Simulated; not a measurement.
# Se6VP, PBE: a self-consistent calculation at fixed positions

Program: an electronic-structure code (development build), plane waves with its own PAW datasets. The cell is a known structure type with other elements put in, then strained and with its atoms displaced. It was generated, and needn't be a real material.

## Input

Lengths are in Å, energies in eV and positions fractional. Keys for the starting density, mixing and convergence are left out.

```yaml
crystal:
  lattice:
    - [0.031792, 4.744036, 4.690945]
    - [4.993359, -0.055974, 4.778711]
    - [5.171031, 5.009474, -0.233646]
  atoms:
    - { symbol: Se, position: [0.222314, 0.249374, 0.732712] }
    - { symbol: Se, position: [0.75343, 0.775538, 0.222179] }
    - { symbol: Se, position: [0.761978, 0.215336, 0.269545] }
    - { symbol: Se, position: [0.260803, 0.723689, 0.774235] }
    - { symbol: Se, position: [0.240346, 0.757687, 0.239851] }
    - { symbol: Se, position: [0.73777, 0.241981, 0.735909] }
    - { symbol: V, position: [0.52267, 0.498776, 0.531709] }
    - { symbol: P, position: [0.964831, 0.020905, 0.002754] }
kpoints:
  mp_grid: { grid: [3, 3, 3], shift: [0.5, 0.5, 0.0] }
magnetization:
  spin_polarized: false
scf:
  occupations: { method: fermi_dirac }
  lower_state_search: "off"
hamiltonian:
  pseudopotentials: { kind: paw }
  xc: pbe
basis:
  ecutwfc: 420
```

## Result

- Free energy: -36479.4788 eV per cell, -4559.9349 eV per atom (its zero depends on the PAW datasets)
- Energy extrapolated to zero smearing: -36479.3666 eV per cell
- Valence electrons: 114
- k-points at the start of the run: 14
- Spin: not polarised

Electrons near each atom are the smooth valence density's integral over a sphere (radii in Å: Se 1.40, V 1.40, P 1.39). The spheres may overlap, only waves up to 11 Å⁻¹ are summed, and the values aren't ionic charges.

| Atom | Electrons |
|---|---|
| Se 1 | 14.83 |
| Se 2 | 14.99 |
| Se 3 | 14.83 |
| Se 4 | 14.83 |
| Se 5 | 14.71 |
| Se 6 | 15.18 |
| V 7 | 12.43 |
| P 8 | 4.75 |

Long-wave Fourier components of the smooth valence density, as its integral over the cell times exp(-iG·r), in electrons:

| h k l | d, Å | Re | Im |
|---|---|---|---|
| 0 0 1 | 5.964 | -6.39 | 2.26 |
| 0 1 0 | 5.692 | -3.17 | -0.59 |
| 1 1 1 | 5.593 | -3.71 | 4.16 |
| 1 0 0 | 5.548 | -4.88 | 2.48 |
| 0 1 1 | 5.061 | 40.9 | -0.23 |
| 1 0 1 | 4.894 | 39.3 | -6.69 |
| 1 1 0 | 4.842 | 40.7 | 4.00 |
| 1 1 2 | 3.592 | -13.9 | 0.29 |
| 0 1 -1 | 3.560 | -13.1 | 16.4 |
| 1 0 -1 | 3.548 | -12.2 | 0.93 |
| 1 2 1 | 3.452 | -12.2 | -5.16 |
| 1 -1 0 | 3.449 | -11.9 | 7.48 |
| 2 1 1 | 3.336 | -11.6 | -15.3 |
| 0 1 2 | 3.109 | -9.23 | 2.93 |

This state isn't known to be the ground state.
